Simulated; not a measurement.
# Ir4Dy4Si4, r2SCAN: a self-consistent calculation at fixed positions

Program: an electronic-structure code (development build), plane waves with its own PAW datasets. The cell is strained, with displaced atoms. It was generated, and needn't be a real material.

## Input

Lengths are in Å, energies in eV and positions fractional. Keys for the starting density, mixing and convergence are left out.

```yaml
crystal:
  lattice:
    - [6.932741, 0.000676, 0.002576]
    - [0.000416, 4.265654, -0.000349]
    - [0.002811, -0.000619, 7.567039]
  atoms:
    - { symbol: Ir, position: [0.177102, 0.221009, 0.052952] }
    - { symbol: Ir, position: [0.360579, 0.677492, 0.569169] }
    - { symbol: Ir, position: [0.663535, 0.230077, 0.433005] }
    - { symbol: Ir, position: [0.79775, 0.768061, 0.916677] }
    - { symbol: Dy, position: [0.03762, 0.291763, 0.701584] }
    - { symbol: Dy, position: [0.490231, 0.744685, 0.157922] }
    - { symbol: Dy, position: [0.467441, 0.279703, 0.799259] }
    - { symbol: Dy, position: [0.98935, 0.75196, 0.307088] }
    - { symbol: Si, position: [0.266769, 0.294658, 0.364861] }
    - { symbol: Si, position: [0.219736, 0.731349, 0.873314] }
    - { symbol: Si, position: [0.7822, 0.240754, 0.111354] }
    - { symbol: Si, position: [0.708982, 0.785368, 0.645072] }
kpoints:
  mp_grid: { grid: [3, 4, 3], shift: [0.0, 0.5, 0.0] }
magnetization:
  spin_polarized: false
scf:
  occupations: { method: fermi_dirac }
  lower_state_search: standard
hamiltonian:
  pseudopotentials: { kind: paw }
  xc: r2scan
basis:
  ecutwfc: 500
```

## Result

- Free energy: -92813.8417 eV per cell, -7734.4868 eV per atom (its zero depends on the PAW datasets)
- Energy extrapolated to zero smearing: -92813.2813 eV per cell
- Valence electrons: 164
- k-points at the start of the run: 18
- Spin: not polarised

Electrons near each atom are the smooth valence density's integral over a sphere (radii in Å: Ir 1.40, Dy 1.40, Si 1.40). The spheres may overlap, only waves up to 11 Å⁻¹ are summed, and the values aren't ionic charges.

| Atom | Electrons |
|---|---|
| Ir 1 | 16.15 |
| Ir 2 | 16.21 |
| Ir 3 | 15.91 |
| Ir 4 | 16.24 |
| Dy 5 | 17.99 |
| Dy 6 | 17.94 |
| Dy 7 | 18.18 |
| Dy 8 | 17.87 |
| Si 9 | 3.62 |
| Si 10 | 3.74 |
| Si 11 | 3.46 |
| Si 12 | 3.93 |

Long-wave Fourier components of the smooth valence density, as its integral over the cell times exp(-iG·r), in electrons:

| h k l | d, Å | Re | Im |
|---|---|---|---|
| 0 0 1 | 7.567 | 4.19 | 5.72 |
| 1 0 0 | 6.933 | -6.52 | -5.63 |
| 1 0 1 | 5.114 | 6.21 | -4.83 |
| 1 0 -1 | 5.110 | -4.37 | 0.85 |
| 0 1 0 | 4.266 | -7.77 | -0.35 |
| 0 0 2 | 3.784 | -9.81 | -0.65 |
| 0 1 -1 | 3.716 | -21.6 | 11.3 |
| 0 1 1 | 3.716 | 34.9 | -5.39 |
| 1 1 0 | 3.633 | -6.05 | 4.88 |
| 1 -1 0 | 3.633 | 13.0 | 9.67 |
| 2 0 0 | 3.466 | 23.0 | 0.85 |
| 1 0 2 | 3.322 | -32.3 | 10.1 |
| 1 0 -2 | 3.320 | 17.3 | -4.34 |
| 1 1 1 | 3.276 | -28.5 | -18.7 |

This state isn't known to be the ground state.
